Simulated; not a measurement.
# Ti3O12Ba4, PBE: a self-consistent calculation at fixed positions

Program: an electronic-structure code (development build), plane waves with its own PAW datasets. The cell is a crystal's, with a point defect. It was generated, and needn't be a real material.

## Input

Lengths are in Å, energies in eV and positions fractional. Keys for the starting density, mixing and convergence are left out.

```yaml
crystal:
  lattice:
    - [4.02474901, 4.02474901, 0.0]
    - [-4.02474901, 4.02474901, 0.0]
    - [0.0, 0.0, 8.04949802]
  atoms:
    - { symbol: Ti, position: [0.0, 0.0, 0.5] }
    - { symbol: Ti, position: [0.5, 0.5, 0.0] }
    - { symbol: Ti, position: [0.5, 0.5, 0.5] }
    - { symbol: O, position: [0.25, 0.75, 0.0], spin: 0.5 }
    - { symbol: O, position: [0.25, 0.75, 0.5] }
    - { symbol: O, position: [0.75, 0.25, 0.0], spin: 0.5 }
    - { symbol: O, position: [0.75, 0.25, 0.5] }
    - { symbol: O, position: [0.25, 0.25, 0.0], spin: 0.5 }
    - { symbol: O, position: [0.25, 0.25, 0.5] }
    - { symbol: O, position: [0.75, 0.75, 0.0], spin: 0.5 }
    - { symbol: O, position: [0.75, 0.75, 0.5] }
    - { symbol: O, position: [0.0, 0.0, 0.25], spin: 0.5 }
    - { symbol: O, position: [0.0, 0.0, 0.75], spin: 0.5 }
    - { symbol: O, position: [0.5, 0.5, 0.25] }
    - { symbol: O, position: [0.5, 0.5, 0.75] }
    - { symbol: Ba, position: [0.5, 0.0, 0.25] }
    - { symbol: Ba, position: [0.5, 0.0, 0.75] }
    - { symbol: Ba, position: [0.0, 0.5, 0.25] }
    - { symbol: Ba, position: [0.0, 0.5, 0.75] }
kpoints:
  mp_grid: { grid: [3, 3, 3], shift: [0.5, 0.5, 0.0] }
magnetization:
  spin_polarized: true
scf:
  occupations: { method: fermi_dirac, width: 0.0433 }
hamiltonian:
  pseudopotentials: { kind: paw }
  xc: pbe
basis:
  ecutwfc: 420
total_charge: -1
```

## Result

- Free energy: -38114.7503 eV per cell, -2006.0395 eV per atom (its zero depends on the PAW datasets)
- Energy extrapolated to zero smearing: -38114.7307 eV per cell
- Valence electrons: 149
- k-points at the start of the run: 6
- Spin: collinear
- Total spin moment of the cell: about 3.0 μB

Electrons near each atom are the smooth valence density's integral over a sphere (radii in Å: Ti 1.40, O 0.95, Ba 1.40). The spheres may overlap, only waves up to 11 Å⁻¹ are summed, and the values aren't ionic charges. The spin moments are the program's own, from other spheres that don't overlap.

| Atom | Electrons | Spin moment, μB |
|---|---|---|
| Ti 1 | 11.67 | -0.04 |
| Ti 2 | 11.70 | -0.08 |
| Ti 3 | 11.64 | -0.01 |
| O 4 | 5.50 | 0.48 |
| O 5 | 5.70 | 0.03 |
| O 6 | 5.50 | 0.48 |
| O 7 | 5.70 | 0.03 |
| O 8 | 5.50 | 0.48 |
| O 9 | 5.70 | 0.03 |
| O 10 | 5.50 | 0.48 |
| O 11 | 5.70 | 0.03 |
| O 12 | 5.52 | 0.37 |
| O 13 | 5.52 | 0.37 |
| O 14 | 5.70 | 0.05 |
| O 15 | 5.70 | 0.05 |
| Ba 16 | 7.45 | 0.00 |
| Ba 17 | 7.45 | 0.00 |
| Ba 18 | 7.45 | 0.00 |
| Ba 19 | 7.45 | 0.00 |

Long-wave Fourier components of the smooth valence density, as its integral over the cell times exp(-iG·r), in electrons:

| h k l | d, Å | Re | Im |
|---|---|---|---|
| 0 0 1 | 8.050 | -10.8 | 0.00 |
| 0 1 0 | 5.692 | -9.92 | 0.00 |
| 1 0 0 | 5.692 | -9.92 | 0.00 |
| 0 1 1 | 4.647 | -9.24 | 0.00 |
| 0 1 -1 | 4.647 | -9.24 | 0.00 |
| 1 0 1 | 4.647 | -9.24 | 0.00 |
| 1 0 -1 | 4.647 | -9.24 | 0.00 |
| 0 0 2 | 4.025 | 25.4 | 0.00 |
| 1 1 0 | 4.025 | 25.6 | 0.00 |
| 1 -1 0 | 4.025 | 25.6 | 0.00 |
| 1 1 1 | 3.600 | -8.02 | 0.00 |
| 1 1 -1 | 3.600 | -8.02 | 0.00 |
| 1 -1 1 | 3.600 | -8.02 | 0.00 |
| 1 -1 -1 | 3.600 | -8.02 | 0.00 |

This state isn't known to be the ground state.
